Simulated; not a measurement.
# O2Pb2Ti2, BLYP: a self-consistent calculation at fixed positions

Program: an electronic-structure code (development build), plane waves with its own PAW datasets. The cell is a known structure type with other elements put in, at an estimated volume. It was generated, and needn't be a real material.

## Input

Lengths are in Å, energies in eV and positions fractional. Keys for the starting density, mixing and convergence are left out.

```yaml
crystal:
  lattice:
    - [3.959244, 0.0, 0.0]
    - [0.0, 3.514797, 0.0]
    - [0.0, 0.0, 8.413133]
  atoms:
    - { symbol: O, position: [0.75, 0.75, 0.9446] }
    - { symbol: O, position: [0.25, 0.25, 0.0554] }
    - { symbol: Pb, position: [0.25, 0.25, 0.66804] }
    - { symbol: Pb, position: [0.75, 0.75, 0.33196] }
    - { symbol: Ti, position: [0.25, 0.75, 0.88068] }
    - { symbol: Ti, position: [0.75, 0.25, 0.11932] }
kpoints:
  mp_grid: { grid: [5, 5, 2], shift: [0.5, 0.5, 0.0] }
magnetization:
  spin_polarized: false
scf:
  occupations: { method: gaussian, width: 0.0353 }
  lower_state_search: "off"
hamiltonian:
  pseudopotentials: { kind: paw }
  xc: blyp
basis:
  ecutwfc: 420
```

## Result

- Free energy: -30020.3297 eV per cell, -5003.3883 eV per atom (its zero depends on the PAW datasets)
- Energy extrapolated to zero smearing: -30020.3256 eV per cell
- Valence electrons: 64
- k-points at the start of the run: 18
- Spin: not polarised

Electrons near each atom are the smooth valence density's integral over a sphere (radii in Å: O 0.95, Pb 1.40, Ti 1.40). The spheres may overlap, only waves up to 11 Å⁻¹ are summed, and the values aren't ionic charges.

| Atom | Electrons |
|---|---|
| O 1 | 5.68 |
| O 2 | 5.68 |
| Pb 3 | 12.22 |
| Pb 4 | 12.22 |
| Ti 5 | 11.21 |
| Ti 6 | 11.21 |

Long-wave Fourier components of the smooth valence density, as its integral over the cell times exp(-iG·r), in electrons:

| h k l | d, Å | Re | Im |
|---|---|---|---|
| 0 0 1 | 8.413 | 14.5 | 0.00 |
| 0 0 2 | 4.207 | -1.05 | 0.00 |
| 1 0 1 | 3.582 | 23.3 | 0.00 |
| 1 0 -1 | 3.582 | -23.3 | 0.00 |
| 0 1 1 | 3.243 | 0.27 | 0.00 |
| 0 1 -1 | 3.243 | -0.27 | 0.00 |
| 1 0 2 | 2.883 | -3.80 | 0.00 |
| 1 0 -2 | 2.883 | 3.80 | 0.00 |
| 0 0 3 | 2.804 | 9.53 | 0.00 |
| 0 1 2 | 2.697 | -29.8 | 0.00 |
| 0 1 -2 | 2.697 | 29.8 | 0.00 |
| 1 1 0 | 2.628 | -7.92 | 0.00 |
| 1 -1 0 | 2.628 | 7.92 | 0.00 |
| 1 1 1 | 2.509 | 7.65 | 0.00 |

This state isn't known to be the ground state.
